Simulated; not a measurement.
# Pd4Pb2La4, PBE: a self-consistent calculation at fixed positions

Program: an electronic-structure code (development build), plane waves with its own PAW datasets. The cell matches entry 1532870 of the Crystallography Open Database, at 1.037 times its volume per atom.

## Input

Lengths are in Å, energies in eV and positions fractional. Keys for the starting density, mixing and convergence are left out.

```yaml
crystal:
  lattice:
    - [8.048849, 0.0, 0.0]
    - [0.0, 8.048849, 0.0]
    - [0.0, 0.0, 3.98206]
  atoms:
    - { symbol: Pd, position: [0.3767, 0.8767, 0.0] }
    - { symbol: Pd, position: [0.1233, 0.3767, 0.0] }
    - { symbol: Pd, position: [0.6233, 0.1233, 0.0] }
    - { symbol: Pd, position: [0.8767, 0.6233, 0.0] }
    - { symbol: Pb, position: [0.0, 0.0, 0.0] }
    - { symbol: Pb, position: [0.5, 0.5, 0.0] }
    - { symbol: La, position: [0.1778, 0.6778, 0.5] }
    - { symbol: La, position: [0.3222, 0.1778, 0.5] }
    - { symbol: La, position: [0.8222, 0.3222, 0.5] }
    - { symbol: La, position: [0.6778, 0.8222, 0.5] }
kpoints:
  mp_grid: { grid: [3, 3, 5], shift: [0.5, 0.5, 0.0] }
magnetization:
  spin_polarized: false
scf:
  occupations: { method: fermi_dirac, width: 0.0826 }
  lower_state_search: "off"
hamiltonian:
  pseudopotentials: { kind: paw }
  xc: pbe
basis:
  ecutwfc: 420
```

## Result

- Free energy: -76712.9660 eV per cell, -7671.2966 eV per atom (its zero depends on the PAW datasets)
- Energy extrapolated to zero smearing: -76712.8887 eV per cell
- Valence electrons: 144
- k-points at the start of the run: 9
- Spin: not polarised

Electrons near each atom are the smooth valence density's integral over a sphere (radii in Å: Pd 1.40, Pb 1.40, La 1.40). The spheres may overlap, only waves up to 11 Å⁻¹ are summed, and the values aren't ionic charges.

| Atom | Electrons |
|---|---|
| Pd 1 | 17.30 |
| Pd 2 | 17.30 |
| Pd 3 | 17.30 |
| Pd 4 | 17.30 |
| Pb 5 | 12.06 |
| Pb 6 | 12.06 |
| La 7 | 8.21 |
| La 8 | 8.21 |
| La 9 | 8.21 |
| La 10 | 8.21 |

Long-wave Fourier components of the smooth valence density, as its integral over the cell times exp(-iG·r), in electrons:

| h k l | d, Å | Re | Im |
|---|---|---|---|
| 1 1 0 | 5.691 | -15.5 | 0.00 |
| 1 -1 0 | 5.691 | -15.5 | 0.00 |
| 0 2 0 | 4.024 | 5.80 | 0.00 |
| 2 0 0 | 4.024 | 5.80 | 0.00 |
| 0 0 1 | 3.982 | 51.6 | 0.00 |
| 1 2 0 | 3.600 | 22.2 | 0.00 |
| 1 -2 0 | 3.600 | -22.2 | 0.00 |
| 2 1 0 | 3.600 | -22.2 | 0.00 |
| 2 -1 0 | 3.600 | 22.2 | 0.00 |
| 1 1 1 | 3.263 | -5.63 | 0.00 |
| 1 1 -1 | 3.263 | -5.63 | 0.00 |
| 1 -1 1 | 3.263 | -5.63 | 0.00 |
| 1 -1 -1 | 3.263 | -5.63 | 0.00 |
| 2 2 0 | 2.846 | 19.7 | 0.00 |

This state isn't known to be the ground state.
